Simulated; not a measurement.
# Pb2, PBE: a self-consistent calculation at fixed positions

Program: an electronic-structure code (development build), plane waves with its own PAW datasets. The system is an isolated atom, molecule or cluster in a periodic box.

## Input

Lengths are in Å, energies in eV and positions fractional. Keys for the starting density, mixing and convergence are left out.

```yaml
crystal:
  lattice:
    - [8.242451, 0.0, 0.0]
    - [0.0, 9.720607, 0.0]
    - [0.0, 0.0, 12.001427]
  atoms:
    - { symbol: Pb, position: [0.508514, 0.327071, 0.388735] }
    - { symbol: Pb, position: [0.419804, 0.439641, 0.606037] }
kpoints:
  mp_grid: { grid: [1, 1, 1], shift: [0.0, 0.0, 0.0] }
magnetization:
  spin_polarized: false
scf:
  occupations: { method: fermi_dirac }
  lower_state_search: "off"
hamiltonian:
  pseudopotentials: { kind: paw }
  xc: pbe
basis:
  ecutwfc: 420
```

## Result

- Free energy: -23809.2314 eV per cell, -11904.6157 eV per atom (its zero depends on the PAW datasets)
- Energy extrapolated to zero smearing: -23809.0655 eV per cell
- Valence electrons: 28
- k-points at the start of the run: 1
- Spin: not polarised

Electrons near each atom are the smooth valence density's integral over a sphere (radii in Å: Pb 1.40). The spheres may overlap, only waves up to 11 Å⁻¹ are summed, and the values aren't ionic charges.

| Atom | Electrons |
|---|---|
| Pb 1 | 11.93 |
| Pb 2 | 11.92 |

Long-wave Fourier components of the smooth valence density, as its integral over the cell times exp(-iG·r), in electrons:

| h k l | d, Å | Re | Im |
|---|---|---|---|
| 0 0 1 | 12.001 | -20.6 | -0.34 |
| 0 1 0 | 9.721 | -18.1 | -16.3 |
| 1 0 0 | 8.242 | -23.8 | -5.44 |
| 0 1 1 | 7.554 | 9.24 | 8.59 |
| 0 1 -1 | 7.554 | 17.7 | 15.4 |
| 1 0 1 | 6.794 | 21.6 | 5.33 |
| 1 0 -1 | 6.794 | 13.5 | 2.86 |
| 1 1 0 | 6.287 | 13.6 | 19.3 |
| 1 -1 0 | 6.287 | 16.7 | -9.28 |
| 0 0 2 | 6.001 | 4.76 | 0.16 |
| 1 1 1 | 5.569 | -9.24 | -13.6 |
| 1 1 -1 | 5.569 | -11.0 | -15.1 |
| 1 -1 1 | 5.569 | -20.0 | 10.7 |
| 1 -1 -1 | 5.569 | -4.96 | 2.87 |

This state isn't known to be the ground state.
